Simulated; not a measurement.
# HgO2K2, r2SCAN: a self-consistent calculation at fixed positions

Program: an electronic-structure code (development build), plane waves with its own PAW datasets. The cell is a slab in vacuum. It was generated, and needn't be a real material.

## Input

Lengths are in Å, energies in eV and positions fractional. Keys for the starting density, mixing and convergence are left out.

```yaml
crystal:
  lattice:
    - [7.544432, 0.0, 0.0]
    - [-1.019762, -3.794119, 0.0]
    - [0.0, 0.0, 19.42740437]
  atoms:
    - { symbol: Hg, position: [0.072321, 0.033712, 0.49743045] }
    - { symbol: O, position: [0.820652, 0.918117, 0.52403861] }
    - { symbol: O, position: [0.333383, 0.171404, 0.47144845] }
    - { symbol: K, position: [0.459024, 0.748709, 0.56247372] }
    - { symbol: K, position: [0.684937, 0.339779, 0.43752628] }
kpoints:
  mp_grid: { grid: [3, 5, 1], shift: [0.0, 0.5, 0.0] }
magnetization:
  spin_polarized: false
scf:
  occupations: { method: fermi_dirac, width: 0.0359 }
  lower_state_search: "off"
hamiltonian:
  pseudopotentials: { kind: paw }
  xc: r2scan
efield:
  axis: 3
  dipole_correction: true
basis:
  ecutwfc: 500
```

## Result

- Free energy: -18048.9877 eV per cell, -3609.7975 eV per atom (its zero depends on the PAW datasets)
- Energy extrapolated to zero smearing: -18048.9877 eV per cell
- Valence electrons: 50
- k-points at the start of the run: 8
- Spin: not polarised

Electrons near each atom are the smooth valence density's integral over a sphere (radii in Å: Hg 1.40, O 0.95, K 1.40). The spheres may overlap, only waves up to 11 Å⁻¹ are summed, and the values aren't ionic charges.

| Atom | Electrons |
|---|---|
| Hg 1 | 18.96 |
| O 2 | 5.63 |
| O 3 | 5.59 |
| K 4 | 7.83 |
| K 5 | 7.84 |

Long-wave Fourier components of the smooth valence density, as its integral over the cell times exp(-iG·r), in electrons:

| h k l | d, Å | Re | Im |
|---|---|---|---|
| 0 0 1 | 19.427 | -48.0 | -0.50 |
| 0 0 2 | 9.714 | 42.3 | 0.95 |
| 1 0 0 | 7.286 | 5.36 | -2.65 |
| 1 0 1 | 6.822 | -4.70 | 2.05 |
| 1 0 -1 | 6.822 | -7.47 | 3.88 |
| 0 0 3 | 6.476 | -34.2 | -1.31 |
| 1 0 2 | 5.829 | 5.83 | -2.28 |
| 1 0 -2 | 5.829 | 10.3 | -5.38 |
| 0 0 4 | 4.857 | 25.3 | 1.56 |
| 1 0 3 | 4.840 | -8.53 | 3.26 |
| 1 0 -3 | 4.840 | -12.9 | 6.70 |
| 1 0 4 | 4.041 | 12.2 | -4.72 |
| 1 0 -4 | 4.041 | 14.5 | -7.46 |
| 0 0 5 | 3.885 | -17.1 | -1.69 |

This state isn't known to be the ground state.
